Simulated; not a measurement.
# Ni2P4, PBE: a self-consistent calculation at fixed positions

Program: an electronic-structure code (development build), plane waves with its own PAW datasets. The cell is a known structure type with other elements put in, at an estimated volume. It was generated, and needn't be a real material.

## Input

Lengths are in Å, energies in eV and positions fractional. Keys for the starting density, mixing and convergence are left out.

```yaml
crystal:
  lattice:
    - [5.087483, 0.0, 0.0]
    - [0.0, 5.81937, 0.0]
    - [0.0, 0.0, 2.832313]
  atoms:
    - { symbol: Ni, position: [0.0, 0.0, 0.0] }
    - { symbol: Ni, position: [0.5, 0.5, 0.5] }
    - { symbol: P, position: [0.1701, 0.3671, 0.0] }
    - { symbol: P, position: [0.8299, 0.6329, 0.0] }
    - { symbol: P, position: [0.6701, 0.1329, 0.5] }
    - { symbol: P, position: [0.3299, 0.8671, 0.5] }
kpoints:
  mp_grid: { grid: [4, 3, 6], shift: [0.5, 0.5, 0.5] }
magnetization:
  spin_polarized: false
scf:
  occupations: { method: gaussian, width: 0.0157 }
  lower_state_search: "off"
hamiltonian:
  pseudopotentials: { kind: paw }
  xc: pbe
basis:
  ecutwfc: 420
```

## Result

- Free energy: -14703.7762 eV per cell, -2450.6294 eV per atom (its zero depends on the PAW datasets)
- Energy extrapolated to zero smearing: -14703.7761 eV per cell
- Valence electrons: 56
- k-points at the start of the run: 12
- Spin: not polarised

Electrons near each atom are the smooth valence density's integral over a sphere (radii in Å: Ni 1.38, P 1.39). The spheres may overlap, only waves up to 11 Å⁻¹ are summed, and the values aren't ionic charges.

| Atom | Electrons |
|---|---|
| Ni 1 | 18.15 |
| Ni 2 | 18.15 |
| P 3 | 4.63 |
| P 4 | 4.63 |
| P 5 | 4.63 |
| P 6 | 4.63 |

Long-wave Fourier components of the smooth valence density, as the integral over the cell of the density times exp(-iG·r), in electrons:

| h k l | d, Å | Re | Im |
|---|---|---|---|
| 1 1 0 | 3.830 | 26.6 | 0.00 |
| 1 -1 0 | 3.830 | 26.6 | 0.00 |
| 0 2 0 | 2.910 | 26.2 | 0.00 |
| 0 1 1 | 2.547 | 21.9 | 0.00 |
| 0 1 -1 | 2.547 | 21.9 | 0.00 |
| 2 0 0 | 2.544 | 22.5 | 0.00 |
| 1 2 0 | 2.526 | 3.70 | 0.00 |
| 1 -2 0 | 2.526 | -3.70 | 0.00 |
| 1 0 1 | 2.475 | 26.4 | 0.00 |
| 1 0 -1 | 2.475 | 26.4 | 0.00 |
| 2 1 0 | 2.331 | -2.02 | 0.00 |
| 2 -1 0 | 2.331 | 2.02 | 0.00 |
| 1 1 1 | 2.277 | -1.86 | 0.00 |
| 1 1 -1 | 2.277 | -1.86 | 0.00 |

This state isn't known to be the ground state. Spin polarisation was switched off, and a magnetic state may lie much lower.
